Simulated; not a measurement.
# NiCr2S4, PBE: a self-consistent calculation at fixed positions

Program: an electronic-structure code (development build), plane waves with its own PAW datasets. The cell matches entry 1008079 of the Crystallography Open Database, at 0.979 times its volume per atom.

## Input

Lengths are in Å, energies in eV and positions fractional. Keys for the starting density, mixing and convergence are left out.

```yaml
crystal:
  lattice:
    - [0.0, 3.395856, 0.0]
    - [5.898066, 0.0, 0.0]
    - [-2.847683, 1.697928, -5.529744]
  atoms:
    - { symbol: Ni, position: [0.5, 0.5, 0.0] }
    - { symbol: Cr, position: [0.242, 0.7673, 0.516] }
    - { symbol: Cr, position: [0.758, 0.2327, 0.484] }
    - { symbol: S, position: [0.87, 0.478, 0.26] }
    - { symbol: S, position: [0.13, 0.522, 0.74] }
    - { symbol: S, position: [0.381, 0.942, 0.238] }
    - { symbol: S, position: [0.619, 0.058, 0.762] }
kpoints:
  mp_grid: { grid: [6, 4, 3], shift: [0.0, 0.5, 0.5] }
magnetization:
  spin_polarized: false
scf:
  occupations: { method: fermi_dirac }
  lower_state_search: "off"
hamiltonian:
  pseudopotentials: { kind: paw }
  xc: pbe
basis:
  ecutwfc: 420
```

## Result

- Free energy: -16206.1333 eV per cell, -2315.1619 eV per atom (its zero depends on the PAW datasets)
- Energy extrapolated to zero smearing: -16205.9518 eV per cell
- Valence electrons: 70
- k-points at the start of the run: 36
- Spin: not polarised

Electrons near each atom are the smooth valence density's integral over a sphere (radii in Å: Ni 1.38, Cr 1.40, S 1.32). The spheres may overlap, only waves up to 11 Å⁻¹ are summed, and the values aren't ionic charges.

| Atom | Electrons |
|---|---|
| Ni 1 | 17.81 |
| Cr 2 | 13.50 |
| Cr 3 | 13.50 |
| S 4 | 5.45 |
| S 5 | 5.45 |
| S 6 | 5.40 |
| S 7 | 5.40 |

Long-wave Fourier components of the smooth valence density, as its integral over the cell times exp(-iG·r), in electrons:

| h k l | d, Å | Re | Im |
|---|---|---|---|
| 0 0 1 | 5.530 | -7.73 | 0.00 |
| 0 1 0 | 5.244 | -14.0 | 0.00 |
| 0 1 -1 | 5.164 | -17.1 | 0.00 |
| 1 0 0 | 3.246 | -13.3 | 0.00 |
| 1 0 1 | 3.246 | -13.3 | 0.00 |
| 0 1 1 | 3.152 | -15.9 | 0.00 |
| 0 1 -2 | 3.100 | -15.5 | 0.00 |
| 0 2 -1 | 2.949 | 27.0 | 0.00 |
| 1 1 0 | 2.943 | 26.8 | 0.00 |
| 1 -1 1 | 2.943 | 26.8 | 0.00 |
| 0 0 2 | 2.765 | 21.5 | 0.00 |
| 0 2 0 | 2.622 | 2.90 | 0.00 |
| 1 1 1 | 2.608 | -10.7 | 0.00 |
| 1 -1 0 | 2.608 | -10.7 | 0.00 |

This state isn't known to be the ground state.
